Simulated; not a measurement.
# Sb4La4, BLYP with spin-orbit coupling: a self-consistent calculation at fixed positions

Program: an electronic-structure code (development build), plane waves with its own PAW datasets. The cell is a known structure type with other elements put in, at an estimated volume. It was generated, and needn't be a real material.

## Input

Lengths are in Å, energies in eV and positions fractional. Keys for the starting density, mixing and convergence are left out.

```yaml
crystal:
  lattice:
    - [4.826849, 0.0, 0.0]
    - [2.413424, -7.287387, 0.0]
    - [0.0, 0.0, -7.14128]
  atoms:
    - { symbol: Sb, position: [0.40206, 0.19588, 0.44428] }
    - { symbol: Sb, position: [0.59794, 0.80412, 0.94428] }
    - { symbol: Sb, position: [0.59794, 0.80412, 0.55572] }
    - { symbol: Sb, position: [0.40206, 0.19588, 0.05572] }
    - { symbol: La, position: [0.04827, 0.90346, 0.25] }
    - { symbol: La, position: [0.95173, 0.09654, 0.75] }
    - { symbol: La, position: [0.22565, 0.5487, 0.75] }
    - { symbol: La, position: [0.77435, 0.4513, 0.25] }
kpoints:
  mp_grid: { grid: [4, 3, 3], shift: [0.5, 0.5, 0.0] }
magnetization:
  noncollinear: true
  spin_orbit: true
scf:
  occupations: { method: gaussian, width: 0.0525 }
hamiltonian:
  pseudopotentials: { kind: paw_fr }
  xc: blyp
basis:
  ecutwfc: 420
```

## Result

- Free energy: -51118.0194 eV per cell, -6389.7524 eV per atom (its zero depends on the PAW datasets)
- Energy extrapolated to zero smearing: -51118.0146 eV per cell
- Valence electrons: 104
- k-points at the start of the run: 12
- Spin: spinor wavefunctions, with every site's spin moment under 0.01 μB

Electrons near each atom are the smooth valence density's integral over a sphere (radii in Å: Sb 1.40, La 1.40). The spheres may overlap, only waves up to 11 Å⁻¹ are summed, and the values aren't ionic charges.

| Atom | Electrons |
|---|---|
| Sb 1 | 13.30 |
| Sb 2 | 13.30 |
| Sb 3 | 13.30 |
| Sb 4 | 13.30 |
| La 5 | 8.25 |
| La 6 | 8.25 |
| La 7 | 8.21 |
| La 8 | 8.21 |

Long-wave Fourier components of the smooth valence density, as its integral over the cell times exp(-iG·r), in electrons:

| h k l | d, Å | Re | Im |
|---|---|---|---|
| 0 1 0 | 7.287 | 15.6 | 0.00 |
| 0 1 1 | 5.101 | -11.8 | 0.00 |
| 0 1 -1 | 5.101 | 11.8 | 0.00 |
| 1 0 0 | 4.582 | -23.1 | 0.00 |
| 1 1 0 | 4.582 | -23.1 | 0.00 |
| 1 0 1 | 3.857 | -0.62 | 0.00 |
| 1 0 -1 | 3.857 | 0.62 | 0.00 |
| 1 1 1 | 3.857 | 0.61 | 0.00 |
| 1 1 -1 | 3.857 | -0.61 | 0.00 |
| 0 2 0 | 3.644 | -19.8 | 0.00 |
| 0 0 2 | 3.571 | 10.5 | 0.00 |
| 1 -1 0 | 3.424 | 12.5 | 0.00 |
| 1 2 0 | 3.424 | 12.6 | 0.00 |
| 0 2 1 | 3.246 | 5.57 | 0.00 |

This state isn't known to be the ground state.
